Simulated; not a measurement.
# H2, B3LYP5: a self-consistent calculation at fixed positions

Program: an electronic-structure code (development build), plane waves with its own PAW datasets. The cell is a crystal's, with a point defect. It was generated, and needn't be a real material.

## Input

Lengths are in Å, energies in eV and positions fractional. Keys for the starting density, mixing and convergence are left out.

```yaml
crystal:
  lattice:
    - [-0.07818, 3.040055, 3.03208]
    - [2.993354, -0.066382, 3.020281]
    - [3.02283, 3.057733, -0.095858]
  atoms:
    - { symbol: H, position: [0.275455, 0.27055, 0.229259] }
    - { symbol: H, position: [0.75261, 0.722946, 0.790532] }
kpoints:
  mp_grid: { grid: [3, 3, 3], shift: [0, 0, 0] }
magnetization:
  spin_polarized: false
scf:
  occupations: { method: cold, width: 0.2833 }
hamiltonian:
  pseudopotentials: { kind: paw }
  xc: b3lyp5
basis:
  ecutwfc: 420
```

## Result

The hybrid ran on the mesh above. Its free energy and density were then corrected to a 5×5×5 mesh, by adding the change that a BLYP run showed between the two meshes.

- Free energy: -25.7326 eV per cell, -12.8663 eV per atom (its zero depends on the PAW datasets)
- Valence electrons: 2
- k-points at the start of the run: 14
- Spin: not polarised

Electrons near each atom are the smooth valence density's integral over a sphere (radii in Å: H 0.66). The spheres may overlap, only waves up to 11 Å⁻¹ are summed, and the values aren't ionic charges.

| Atom | Electrons |
|---|---|
| H 1 | 0.38 |
| H 2 | 0.38 |

Long-wave Fourier components of the smooth valence density, as its integral over the cell times exp(-iG·r), in electrons:

| h k l | d, Å | Re | Im |
|---|---|---|---|
| 0 0 1 | 3.596 | 0.30 | -0.02 |
| 1 0 0 | 3.570 | -0.12 | 0.01 |
| 0 1 0 | 3.550 | -0.24 | 0.00 |
| 1 1 1 | 3.450 | 0.06 | -0.01 |
| 1 0 1 | 3.081 | -1.02 | 0.15 |
| 1 1 0 | 3.072 | -0.96 | 0.07 |
| 0 1 1 | 3.046 | -1.02 | 0.04 |
| 0 1 -1 | 2.206 | 0.60 | 0.05 |
| 1 0 -1 | 2.202 | 0.61 | -0.02 |
| 1 -1 0 | 2.184 | 0.64 | -0.07 |
| 1 1 2 | 2.148 | 0.61 | -0.12 |
| 2 1 1 | 2.146 | 0.60 | -0.13 |
| 1 2 1 | 2.125 | 0.59 | -0.07 |
| 1 1 -1 | 1.881 | -0.22 | 0.00 |

This state isn't known to be the ground state.
